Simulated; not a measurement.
# Cs2InAgCl6, PBE: a self-consistent calculation at fixed positions

Program: an electronic-structure code (development build), plane waves with its own PAW datasets. The cell matches entry 1546186 of the Crystallography Open Database, at 1.024 times its volume per atom.

## Input

Lengths are in Å, energies in eV and positions fractional. Keys for the starting density, mixing and convergence are left out.

```yaml
crystal:
  lattice:
    - [0.0, 5.275554, 5.275554]
    - [5.275554, 0.0, 5.275554]
    - [5.275554, 5.275554, 0.0]
  atoms:
    - { symbol: Cs, position: [0.25, 0.25, 0.25] }
    - { symbol: Cs, position: [0.75, 0.75, 0.75] }
    - { symbol: In, position: [0.0, 0.0, 0.0] }
    - { symbol: Ag, position: [0.5, 0.5, 0.5] }
    - { symbol: Cl, position: [0.76021, 0.23979, 0.23979] }
    - { symbol: Cl, position: [0.23979, 0.76021, 0.23979] }
    - { symbol: Cl, position: [0.23979, 0.76021, 0.76021] }
    - { symbol: Cl, position: [0.76021, 0.23979, 0.76021] }
    - { symbol: Cl, position: [0.23979, 0.23979, 0.76021] }
    - { symbol: Cl, position: [0.76021, 0.76021, 0.23979] }
kpoints:
  mp_grid: { grid: [3, 3, 3], shift: [0.0, 0.0, 0.0] }
magnetization:
  spin_polarized: false
scf:
  occupations: { method: fermi_dirac }
  lower_state_search: "off"
hamiltonian:
  pseudopotentials: { kind: paw }
  xc: pbe
basis:
  ecutwfc: 420
```

## Result

- Free energy: -31020.8089 eV per cell, -3102.0809 eV per atom (its zero depends on the PAW datasets)
- Energy extrapolated to zero smearing: -31020.8084 eV per cell
- Valence electrons: 92
- k-points at the start of the run: 4
- Spin: not polarised

Electrons near each atom are the smooth valence density's integral over a sphere (radii in Å: Cs 1.40, In 1.40, Ag 1.40, Cl 1.28). The spheres may overlap, only waves up to 11 Å⁻¹ are summed, and the values aren't ionic charges.

| Atom | Electrons |
|---|---|
| Cs 1 | 6.68 |
| Cs 2 | 6.68 |
| In 3 | 11.38 |
| Ag 4 | 17.83 |
| Cl 5 | 6.22 |
| Cl 6 | 6.22 |
| Cl 7 | 6.22 |
| Cl 8 | 6.22 |
| Cl 9 | 6.22 |
| Cl 10 | 6.22 |

Long-wave Fourier components of the smooth valence density, as its integral over the cell times exp(-iG·r), in electrons:

| h k l | d, Å | Re | Im |
|---|---|---|---|
| 0 0 1 | 6.092 | -3.70 | 0.00 |
| 0 1 0 | 6.092 | -3.70 | 0.00 |
| 1 0 0 | 6.092 | -3.70 | 0.00 |
| 1 1 1 | 6.092 | -3.70 | 0.00 |
| 0 1 1 | 5.276 | 26.1 | 0.00 |
| 1 0 1 | 5.276 | 26.1 | 0.00 |
| 1 1 0 | 5.276 | 26.1 | 0.00 |
| 0 1 -1 | 3.730 | 22.7 | 0.00 |
| 1 0 -1 | 3.730 | 22.7 | 0.00 |
| 1 1 2 | 3.730 | 22.7 | 0.00 |
| 1 2 1 | 3.730 | 22.7 | 0.00 |
| 1 -1 0 | 3.730 | 22.7 | 0.00 |
| 2 1 1 | 3.730 | 22.7 | 0.00 |
| 0 1 2 | 3.181 | -5.83 | 0.00 |

This state isn't known to be the ground state.
